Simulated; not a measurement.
# O6TlCs3, a composed functional: a self-consistent calculation at fixed positions

Program: an electronic-structure code (development build), plane waves with its own PAW datasets. The cell is a slab in vacuum. It was generated, and needn't be a real material.

## Input

Lengths are in Å, energies in eV and positions fractional. Keys for the starting density, mixing and convergence are left out.

```yaml
crystal:
  lattice:
    - [6.588698, 0.0, 0.0]
    - [3.162494, 5.719989, 0.0]
    - [0.0, 0.0, 21.340437]
  atoms:
    - { symbol: O, position: [0.260981, 0.963372, 0.40422438] }
    - { symbol: O, position: [0.859329, 0.159499, 0.47787106] }
    - { symbol: O, position: [0.675842, 0.960106, 0.40556644] }
    - { symbol: O, position: [0.723026, 0.457516, 0.58087757] }
    - { symbol: Tl, position: [0.994916, 0.952413, 0.39830487] }
    - { symbol: O, position: [0.121723, 0.658278, 0.4587807] }
    - { symbol: O, position: [0.497864, 0.90223, 0.60169513] }
    - { symbol: Cs, position: [0.31017, 0.308774, 0.52584664] }
    - { symbol: Cs, position: [0.971345, 0.96294, 0.58691978] }
    - { symbol: Cs, position: [0.673646, 0.612801, 0.46288013] }
kpoints:
  mp_grid: { grid: [3, 3, 1], shift: [0.0, 0.5, 0.0] }
magnetization:
  spin_polarized: false
scf:
  occupations: { method: gaussian, width: 0.0172 }
  lower_state_search: "off"
hamiltonian:
  pseudopotentials: { kind: paw }
  xc: { exchange: { rpw86: 0.26, pbe: 0.74 }, correlation: lda }
efield:
  axis: 3
  dipole_correction: true
basis:
  ecutwfc: 420
```

## Result

- Free energy: -32251.3557 eV per cell, -3225.1356 eV per atom (its zero depends on the PAW datasets)
- Energy extrapolated to zero smearing: -32251.3540 eV per cell
- Valence electrons: 76
- k-points at the start of the run: 5
- Spin: not polarised

Electrons near each atom are the smooth valence density's integral over a sphere (radii in Å: O 0.95, Tl 1.40, Cs 1.40). The spheres may overlap, only waves up to 11 Å⁻¹ are summed, and the values aren't ionic charges.

| Atom | Electrons |
|---|---|
| O 1 | 5.61 |
| O 2 | 5.49 |
| O 3 | 5.40 |
| O 4 | 5.26 |
| Tl 5 | 11.88 |
| O 6 | 5.48 |
| O 7 | 5.24 |
| Cs 8 | 6.69 |
| Cs 9 | 6.70 |
| Cs 10 | 6.70 |

Long-wave Fourier components of the smooth valence density, as its integral over the cell times exp(-iG·r), in electrons:

| h k l | d, Å | Re | Im |
|---|---|---|---|
| 0 0 1 | 21.340 | -66.5 | -6.30 |
| 0 0 2 | 10.670 | 42.1 | 10.4 |
| 0 0 3 | 7.114 | -12.7 | -11.2 |
| 1 0 0 | 5.766 | 9.38 | 6.55 |
| 0 1 0 | 5.720 | 19.1 | 7.29 |
| 1 1 0 | 5.652 | 11.1 | -0.90 |
| 1 0 1 | 5.566 | -9.75 | -12.1 |
| 1 0 -1 | 5.566 | -6.39 | 0.62 |
| 0 1 1 | 5.525 | -10.5 | -13.0 |
| 0 1 -1 | 5.525 | -18.0 | 2.33 |
| 1 1 1 | 5.464 | -5.69 | -3.79 |
| 1 1 -1 | 5.464 | -13.0 | 4.64 |
| 0 0 4 | 5.335 | -11.2 | 9.21 |
| 1 0 2 | 5.073 | 7.38 | 13.7 |

This state isn't known to be the ground state.
